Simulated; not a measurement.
# Ba4Ge2Co2N2, a composed functional: a self-consistent calculation at fixed positions

Program: an electronic-structure code (development build), plane waves with its own PAW datasets. The cell is a known structure type with other elements put in, at an estimated volume. It was generated, and needn't be a real material.

## Input

Lengths are in Å, energies in eV and positions fractional. Keys for the starting density, mixing and convergence are left out.

```yaml
crystal:
  lattice:
    - [7.08830892, 0.0, 0.0]
    - [0.0, 4.11667541, 0.0]
    - [-2.94557412, 0.0, 8.61805033]
  atoms:
    - { symbol: Ba, position: [0.7962, 0.25, 0.0384] }
    - { symbol: Ba, position: [0.2038, 0.75, 0.9616] }
    - { symbol: Ba, position: [0.8108, 0.25, 0.6173] }
    - { symbol: Ba, position: [0.1892, 0.75, 0.3827] }
    - { symbol: Ge, position: [0.3403, 0.25, 0.7034] }
    - { symbol: Ge, position: [0.6597, 0.75, 0.2966] }
    - { symbol: Co, position: [0.4609, 0.25, 0.2464] }
    - { symbol: Co, position: [0.5391, 0.75, 0.7536] }
    - { symbol: "N", position: [0.185, 0.25, 0.174] }
    - { symbol: "N", position: [0.815, 0.75, 0.826] }
kpoints:
  mp_grid: { grid: [3, 5, 2], shift: [0.5, 0.0, 0.5] }
magnetization:
  spin_polarized: false
scf:
  occupations: { method: fermi_dirac }
  lower_state_search: "off"
hamiltonian:
  pseudopotentials: { kind: paw }
  xc: { exchange: rpw86, correlation: lda }
basis:
  ecutwfc: 420
```

## Result

- Free energy: -44160.6638 eV per cell, -4416.0664 eV per atom (its zero depends on the PAW datasets)
- Energy extrapolated to zero smearing: -44160.4760 eV per cell
- Valence electrons: 112
- k-points at the start of the run: 9
- Spin: not polarised

Electrons near each atom are the smooth valence density's integral over a sphere (radii in Å: Ba 1.40, Ge 1.40, Co 1.39, N 1.02). The spheres may overlap, only waves up to 11 Å⁻¹ are summed, and the values aren't ionic charges.

| Atom | Electrons |
|---|---|
| Ba 1 | 7.45 |
| Ba 2 | 7.45 |
| Ba 3 | 7.42 |
| Ba 4 | 7.42 |
| Ge 5 | 12.98 |
| Ge 6 | 12.98 |
| Co 7 | 16.84 |
| Co 8 | 16.84 |
| N 9 | 4.82 |
| N 10 | 4.82 |

Long-wave Fourier components of the smooth valence density, as its integral over the cell times exp(-iG·r), in electrons:

| h k l | d, Å | Re | Im |
|---|---|---|---|
| 0 0 1 | 8.618 | 1.51 | 0.00 |
| 1 0 0 | 6.707 | -30.8 | 0.00 |
| 1 0 -1 | 6.388 | 5.84 | 0.00 |
| 1 0 1 | 4.618 | 4.66 | 0.00 |
| 1 0 -2 | 4.315 | 42.0 | 0.00 |
| 0 0 2 | 4.309 | -42.2 | 0.00 |
| 0 1 1 | 3.715 | -10.1 | 0.00 |
| 0 1 -1 | 3.715 | 10.1 | 0.00 |
| 2 0 -1 | 3.536 | 12.1 | 0.00 |
| 1 1 0 | 3.509 | -14.9 | 0.00 |
| 1 -1 0 | 3.509 | 14.9 | 0.00 |
| 1 1 -1 | 3.460 | -10.3 | 0.00 |
| 1 -1 -1 | 3.460 | 10.3 | 0.00 |
| 2 0 0 | 3.354 | -3.54 | 0.00 |

This state isn't known to be the ground state.
